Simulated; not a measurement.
# NaO2Rh, r2SCAN: a self-consistent calculation at fixed positions

Program: an electronic-structure code (development build), plane waves with its own PAW datasets. The cell is strained, with displaced atoms. It was generated, and needn't be a real material.

## Input

Lengths are in Å, energies in eV and positions fractional. Keys for the starting density, mixing and convergence are left out.

```yaml
crystal:
  lattice:
    - [3.120739, 0.034265, -0.012061]
    - [-1.530695, 2.536806, 0.015937]
    - [-0.03994, -1.683505, 4.913271]
  atoms:
    - { symbol: Na, position: [0.993151, 0.984728, 0.996556] }
    - { symbol: O, position: [0.245071, 0.502317, 0.741612] }
    - { symbol: O, position: [0.798799, 0.535769, 0.255476] }
    - { symbol: Rh, position: [0.508581, 0.964038, 0.503083] }
kpoints:
  mp_grid: { grid: [7, 7, 4], shift: [0.0, 0.5, 0.5] }
magnetization:
  spin_polarized: false
scf:
  occupations: { method: fermi_dirac }
  lower_state_search: "off"
hamiltonian:
  pseudopotentials: { kind: paw }
  xc: r2scan
basis:
  ecutwfc: 500
```

## Result

- Free energy: -9040.3134 eV per cell, -2260.0783 eV per atom (its zero depends on the PAW datasets)
- Energy extrapolated to zero smearing: -9040.3132 eV per cell
- Valence electrons: 38
- k-points at the start of the run: 98
- Spin: not polarised

Electrons near each atom are the smooth valence density's integral over a sphere (radii in Å: Na 1.40, O 0.95, Rh 1.40). The spheres may overlap, only waves up to 11 Å⁻¹ are summed, and the values aren't ionic charges.

| Atom | Electrons |
|---|---|
| Na 1 | 9.05 |
| O 2 | 5.72 |
| O 3 | 5.69 |
| Rh 4 | 16.46 |

Long-wave Fourier components of the smooth valence density, as the integral over the cell of the density times exp(-iG·r), in electrons:

| h k l | d, Å | Re | Im |
|---|---|---|---|
| 0 0 1 | 4.920 | -6.59 | 0.42 |
| 1 0 0 | 2.645 | -1.81 | 0.61 |
| 1 -1 0 | 2.600 | -3.22 | 2.24 |
| 1 0 -1 | 2.529 | 7.54 | 0.97 |
| 0 1 -1 | 2.513 | -3.06 | -1.63 |
| 1 -1 1 | 2.474 | 6.89 | -2.75 |
| 0 0 2 | 2.460 | 7.27 | -0.22 |
| 0 1 0 | 2.419 | 6.96 | 3.42 |
| 1 0 1 | 2.171 | 19.6 | -1.03 |
| 1 -1 -1 | 2.156 | 19.4 | -2.53 |
| 0 1 -2 | 2.092 | 18.7 | 1.29 |
| 1 0 -2 | 1.991 | -1.97 | 0.18 |
| 1 -1 2 | 1.956 | -0.11 | 2.00 |
| 0 1 1 | 1.939 | -0.28 | -0.80 |

This state isn't known to be the ground state.
